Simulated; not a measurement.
# Cr, PBE: a self-consistent calculation at fixed positions

Program: an electronic-structure code (development build), plane waves with its own PAW datasets. The system is an isolated atom, molecule or cluster in a periodic box.

## Input

Lengths are in Å, energies in eV and positions fractional. Keys for the starting density, mixing and convergence are left out.

```yaml
crystal:
  lattice:
    - [9.795685, 0.0, 0.0]
    - [0.0, 9.467698, 0.0]
    - [0.0, 0.0, 9.621056]
  atoms:
    - { symbol: Cr, position: [0.5, 0.5, 0.5], spin: 6.0 }
kpoints:
  mp_grid: { grid: [1, 1, 1], shift: [0.0, 0.0, 0.0] }
magnetization:
  spin_polarized: true
scf:
  occupations: { method: fermi_dirac }
hamiltonian:
  pseudopotentials: { kind: paw }
  xc: pbe
basis:
  ecutwfc: 420
```

## Result

- Free energy: -3373.6389 eV per cell, -3373.6389 eV per atom (its zero depends on the PAW datasets)
- Energy extrapolated to zero smearing: -3373.6389 eV per cell
- Valence electrons: 14
- k-points at the start of the run: 1
- Spin: collinear
- Total spin moment of the cell: about 6.0 μB

Electrons near each atom are the smooth valence density's integral over a sphere (radii in Å: Cr 1.40). The spheres may overlap, only waves up to 11 Å⁻¹ are summed, and the values aren't ionic charges. The spin moments are the program's own, from other spheres that don't overlap.

| Atom | Electrons | Spin moment, μB |
|---|---|---|
| Cr 1 | 12.77 | 5.99 |

Long-wave Fourier components of the smooth valence density, as its integral over the cell times exp(-iG·r), in electrons:

| h k l | d, Å | Re | Im |
|---|---|---|---|
| 1 0 0 | 9.796 | -13.3 | 0.00 |
| 0 0 1 | 9.621 | -13.3 | 0.00 |
| 0 1 0 | 9.468 | -13.3 | 0.00 |
| 1 0 1 | 6.864 | 12.7 | 0.00 |
| 1 0 -1 | 6.864 | 12.7 | 0.00 |
| 1 1 0 | 6.808 | 12.7 | 0.00 |
| 1 -1 0 | 6.808 | 12.7 | 0.00 |
| 0 1 1 | 6.748 | 12.7 | 0.00 |
| 0 1 -1 | 6.748 | 12.7 | 0.00 |
| 1 1 1 | 5.557 | -12.2 | 0.00 |
| 1 1 -1 | 5.557 | -12.2 | 0.00 |
| 1 -1 1 | 5.557 | -12.2 | 0.00 |
| 1 -1 -1 | 5.557 | -12.2 | 0.00 |
| 2 0 0 | 4.898 | 11.8 | 0.00 |

This state isn't known to be the ground state.
